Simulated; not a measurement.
# Y2Si2O7, r2SCAN: a self-consistent calculation at fixed positions

Program: an electronic-structure code (development build), plane waves with its own PAW datasets. The cell is strained, with displaced atoms. It was generated, and needn't be a real material.

## Input

Lengths are in Å, energies in eV and positions fractional. Keys for the starting density, mixing and convergence are left out.

```yaml
crystal:
  lattice:
    - [3.575928, 4.437525, -0.132585]
    - [3.431054, -4.326458, 0.079352]
    - [1.013968, 0.124745, -4.772423]
  atoms:
    - { symbol: "Y", position: [0.308944, 0.728663, 0.008147] }
    - { symbol: "Y", position: [0.689724, 0.310368, 0.026401] }
    - { symbol: Si, position: [0.216043, 0.233879, 0.567569] }
    - { symbol: Si, position: [0.750848, 0.807244, 0.45734] }
    - { symbol: O, position: [0.023025, 0.015558, 0.50029] }
    - { symbol: O, position: [0.358379, 0.386715, 0.294304] }
    - { symbol: O, position: [0.592534, 0.634132, 0.75888] }
    - { symbol: O, position: [0.387273, 0.112524, 0.75512] }
    - { symbol: O, position: [0.919916, 0.597516, 0.211001] }
    - { symbol: O, position: [0.620658, 0.919427, 0.18506] }
    - { symbol: O, position: [0.118298, 0.383325, 0.772545] }
kpoints:
  mp_grid: { grid: [4, 4, 4], shift: [0.0, 0.0, 0.5] }
magnetization:
  spin_polarized: false
scf:
  occupations: { method: fermi_dirac, width: 0.0389 }
  lower_state_search: "off"
hamiltonian:
  pseudopotentials: { kind: paw }
  xc: r2scan
basis:
  ecutwfc: 500
```

## Result

- Free energy: -12993.7822 eV per cell, -1181.2529 eV per atom (its zero depends on the PAW datasets)
- Energy extrapolated to zero smearing: -12993.7822 eV per cell
- Valence electrons: 72
- k-points at the start of the run: 32
- Spin: not polarised

Electrons near each atom are the smooth valence density's integral over a sphere (radii in Å: Y 1.40, Si 1.40, O 0.95). The spheres may overlap, only waves up to 11 Å⁻¹ are summed, and the values aren't ionic charges.

| Atom | Electrons |
|---|---|
| Y 1 | 9.10 |
| Y 2 | 8.93 |
| Si 3 | 9.06 |
| Si 4 | 4.94 |
| O 5 | 5.97 |
| O 6 | 6.01 |
| O 7 | 5.89 |
| O 8 | 5.86 |
| O 9 | 5.72 |
| O 10 | 5.83 |
| O 11 | 5.99 |

Long-wave Fourier components of the smooth valence density, as the integral over the cell of the density times exp(-iG·r), in electrons:

| h k l | d, Å | Re | Im |
|---|---|---|---|
| 1 0 0 | 5.448 | -7.42 | -3.17 |
| 0 1 0 | 5.335 | -5.20 | -1.25 |
| 0 0 1 | 4.761 | 9.13 | -0.50 |
| 1 -1 0 | 4.377 | 2.60 | 1.80 |
| 1 0 1 | 4.003 | -1.95 | 1.71 |
| 0 1 1 | 3.825 | -2.52 | 4.23 |
| 1 1 0 | 3.421 | -4.95 | -0.65 |
| 0 1 -1 | 3.330 | -11.7 | 2.35 |
| 1 -1 1 | 3.300 | -19.2 | 3.17 |
| 1 0 -1 | 3.275 | -15.3 | 4.66 |
| 1 -1 -1 | 3.150 | -16.5 | -3.45 |
| 1 1 1 | 3.112 | 15.0 | -2.41 |
| 2 0 0 | 2.724 | 0.47 | -1.97 |
| 2 -1 0 | 2.705 | 4.69 | -3.23 |

This state isn't known to be the ground state.
